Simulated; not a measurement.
# Rb2KF6V, PBE: a self-consistent calculation at fixed positions

Program: an electronic-structure code (development build), plane waves with its own PAW datasets. The cell matches entry 1534153 of the Crystallography Open Database, at 1.044 times its volume per atom.

## Input

Lengths are in Å, energies in eV and positions fractional. Keys for the starting density, mixing and convergence are left out.

```yaml
crystal:
  lattice:
    - [0.0, 4.491043, 4.491043]
    - [4.491043, 0.0, 4.491043]
    - [4.491043, 4.491043, 0.0]
  atoms:
    - { symbol: Rb, position: [0.25, 0.25, 0.25] }
    - { symbol: Rb, position: [0.75, 0.75, 0.75] }
    - { symbol: K, position: [0.5, 0.5, 0.5] }
    - { symbol: F, position: [0.78, 0.22, 0.22] }
    - { symbol: F, position: [0.22, 0.78, 0.22] }
    - { symbol: F, position: [0.22, 0.78, 0.78] }
    - { symbol: F, position: [0.78, 0.22, 0.78] }
    - { symbol: F, position: [0.22, 0.22, 0.78] }
    - { symbol: F, position: [0.78, 0.78, 0.22] }
    - { symbol: V, position: [0.0, 0.0, 0.0] }
kpoints:
  mp_grid: { grid: [4, 4, 4], shift: [0.0, 0.0, 0.0] }
magnetization:
  spin_polarized: false
scf:
  occupations: { method: fermi_dirac }
  lower_state_search: "off"
hamiltonian:
  pseudopotentials: { kind: paw }
  xc: pbe
basis:
  ecutwfc: 420
```

## Result

- Free energy: -15846.4358 eV per cell, -1584.6436 eV per atom (its zero depends on the PAW datasets)
- Energy extrapolated to zero smearing: -15846.2467 eV per cell
- Valence electrons: 82
- k-points at the start of the run: 8
- Spin: not polarised

Electrons near each atom are the smooth valence density's integral over a sphere (radii in Å: Rb 1.40, K 1.40, F 0.96, V 1.40). The spheres may overlap, only waves up to 11 Å⁻¹ are summed, and the values aren't ionic charges.

| Atom | Electrons |
|---|---|
| Rb 1 | 7.44 |
| Rb 2 | 7.44 |
| K 3 | 7.93 |
| F 4 | 6.70 |
| F 5 | 6.70 |
| F 6 | 6.70 |
| F 7 | 6.70 |
| F 8 | 6.70 |
| F 9 | 6.70 |
| V 10 | 12.71 |

Long-wave Fourier components of the smooth valence density, as its integral over the cell times exp(-iG·r), in electrons:

| h k l | d, Å | Re | Im |
|---|---|---|---|
| 0 0 1 | 5.186 | 11.0 | 0.00 |
| 0 1 0 | 5.186 | 11.0 | 0.00 |
| 1 0 0 | 5.186 | 11.0 | 0.00 |
| 1 1 1 | 5.186 | 11.0 | 0.00 |
| 0 1 1 | 4.491 | 18.4 | 0.00 |
| 1 0 1 | 4.491 | 18.4 | 0.00 |
| 1 1 0 | 4.491 | 18.4 | 0.00 |
| 0 1 -1 | 3.176 | 13.0 | 0.00 |
| 1 0 -1 | 3.176 | 13.0 | 0.00 |
| 1 1 2 | 3.176 | 13.0 | 0.00 |
| 1 2 1 | 3.176 | 13.0 | 0.00 |
| 1 -1 0 | 3.176 | 13.0 | 0.00 |
| 2 1 1 | 3.176 | 13.0 | 0.00 |
| 1 1 -1 | 2.708 | 1.35 | 0.00 |

This state isn't known to be the ground state.
